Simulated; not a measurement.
# O2H2Li3, PBE: a self-consistent calculation at fixed positions

Program: an electronic-structure code (development build), plane waves with its own PAW datasets. The cell is a crystal's, with a point defect. It was generated, and needn't be a real material.

## Input

Lengths are in Å, energies in eV and positions fractional. Keys for the starting density, mixing and convergence are left out.

```yaml
crystal:
  lattice:
    - [3.773424, 0.006622, -0.008505]
    - [0.006622, 3.743118, 0.019421]
    - [-0.010395, 0.023737, 4.639753]
  atoms:
    - { symbol: O, position: [0.989065, 0.489912, 0.203138] }
    - { symbol: O, position: [0.485241, 0.020143, 0.79173] }
    - { symbol: H, position: [0.017681, 0.529853, 0.384607] }
    - { symbol: H, position: [0.49704, 0.026448, 0.619569] }
    - { symbol: Li, position: [0.986389, 0.01476, 0.014111] }
    - { symbol: Li, position: [0.529982, 0.504966, 0.01011] }
    - { symbol: Li, position: [0.405184, 0.337023, 0.508531] }
kpoints:
  mp_grid: { grid: [5, 5, 4], shift: [0.5, 0.0, 0.5] }
magnetization:
  spin_polarized: false
scf:
  occupations: { method: fermi_dirac }
  lower_state_search: "off"
hamiltonian:
  pseudopotentials: { kind: paw }
  xc: pbe
basis:
  ecutwfc: 420
```

## Result

- Free energy: -1781.0532 eV per cell, -254.4362 eV per atom (its zero depends on the PAW datasets)
- Energy extrapolated to zero smearing: -1781.0338 eV per cell
- Valence electrons: 23
- k-points at the start of the run: 50
- Spin: not polarised

Electrons near each atom are the smooth valence density's integral over a sphere (radii in Å: O 0.95, H 0.66, Li 1.40). The spheres may overlap, only waves up to 11 Å⁻¹ are summed, and the values aren't ionic charges.

| Atom | Electrons |
|---|---|
| O 1 | 5.94 |
| O 2 | 6.03 |
| H 3 | 1.40 |
| H 4 | 1.67 |
| Li 5 | 3.10 |
| Li 6 | 3.19 |
| Li 7 | 3.69 |

Long-wave Fourier components of the smooth valence density, as its integral over the cell times exp(-iG·r), in electrons:

| h k l | d, Å | Re | Im |
|---|---|---|---|
| 0 0 1 | 4.639 | 4.16 | -0.17 |
| 1 0 0 | 3.773 | -1.65 | -0.78 |
| 0 1 0 | 3.743 | -1.04 | -2.81 |
| 1 0 -1 | 2.934 | 0.89 | 11.0 |
| 0 1 1 | 2.928 | 1.25 | 10.4 |
| 1 0 1 | 2.921 | 2.42 | -7.95 |
| 0 1 -1 | 2.899 | 0.25 | -8.00 |
| 1 1 0 | 2.662 | -5.84 | 1.14 |
| 1 -1 0 | 2.653 | -4.14 | -1.74 |
| 0 0 2 | 2.320 | -1.46 | -0.89 |
| 1 -1 -1 | 2.313 | -0.52 | 0.72 |
| 1 1 1 | 2.313 | 1.20 | -2.56 |
| 1 1 -1 | 2.305 | 2.58 | -1.83 |
| 1 -1 1 | 2.292 | 1.27 | 0.42 |

This state isn't known to be the ground state.
